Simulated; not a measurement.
# BaSb2O6, PBE: a self-consistent calculation at fixed positions

Program: an electronic-structure code (development build), plane waves with its own PAW datasets. The cell matches entry 2009658 of the Crystallography Open Database, at 0.989 times its volume per atom.

## Input

Lengths are in Å, energies in eV and positions fractional. Keys for the starting density, mixing and convergence are left out.

```yaml
crystal:
  lattice:
    - [2.642278, 4.576558, 0.0]
    - [-2.642278, 4.576558, 0.0]
    - [0.0, 0.0, 5.739517]
  atoms:
    - { symbol: Ba, position: [0.0, 0.0, 0.0] }
    - { symbol: Sb, position: [0.33333, 0.33334, 0.5] }
    - { symbol: Sb, position: [0.66667, 0.66666, 0.5] }
    - { symbol: O, position: [0.3875, 0.6125, 0.3159] }
    - { symbol: O, position: [0.0, 0.3875, 0.3159] }
    - { symbol: O, position: [0.6125, 0.0, 0.3159] }
    - { symbol: O, position: [0.0, 0.6125, 0.6841] }
    - { symbol: O, position: [0.6125, 0.3875, 0.6841] }
    - { symbol: O, position: [0.3875, 0.0, 0.6841] }
kpoints:
  mp_grid: { grid: [4, 4, 3], shift: [0.0, 0.0, 0.0] }
magnetization:
  spin_polarized: false
scf:
  occupations: { method: fermi_dirac }
  lower_state_search: "off"
hamiltonian:
  pseudopotentials: { kind: paw }
  xc: pbe
basis:
  ecutwfc: 420
```

## Result

- Free energy: -22324.3299 eV per cell, -2480.4811 eV per atom (its zero depends on the PAW datasets)
- Energy extrapolated to zero smearing: -22324.3299 eV per cell
- Valence electrons: 76
- k-points at the start of the run: 9
- Spin: not polarised

Electrons near each atom are the smooth valence density's integral over a sphere (radii in Å: Ba 1.40, Sb 1.40, O 0.95). The spheres may overlap, only waves up to 11 Å⁻¹ are summed, and the values aren't ionic charges.

| Atom | Electrons |
|---|---|
| Ba 1 | 7.33 |
| Sb 2 | 14.32 |
| Sb 3 | 14.32 |
| O 4 | 5.82 |
| O 5 | 5.82 |
| O 6 | 5.82 |
| O 7 | 5.82 |
| O 8 | 5.82 |
| O 9 | 5.82 |

Long-wave Fourier components of the smooth valence density, as its integral over the cell times exp(-iG·r), in electrons:

| h k l | d, Å | Re | Im |
|---|---|---|---|
| 0 0 1 | 5.739 | -31.3 | 0.00 |
| 0 1 0 | 4.577 | -10.9 | 0.00 |
| 1 0 0 | 4.577 | -10.9 | 0.00 |
| 1 1 0 | 4.577 | -10.9 | 0.00 |
| 0 1 1 | 3.578 | 16.5 | 0.00 |
| 0 1 -1 | 3.578 | 16.5 | 0.00 |
| 1 0 1 | 3.578 | 16.5 | 0.00 |
| 1 0 -1 | 3.578 | 16.5 | 0.00 |
| 1 1 1 | 3.578 | 16.5 | 0.00 |
| 1 1 -1 | 3.578 | 16.5 | 0.00 |
| 0 0 2 | 2.870 | 2.18 | 0.00 |
| 1 -1 0 | 2.642 | 7.01 | 0.00 |
| 1 2 0 | 2.642 | 7.01 | 0.00 |
| 2 1 0 | 2.642 | 7.01 | 0.00 |

This state isn't known to be the ground state.
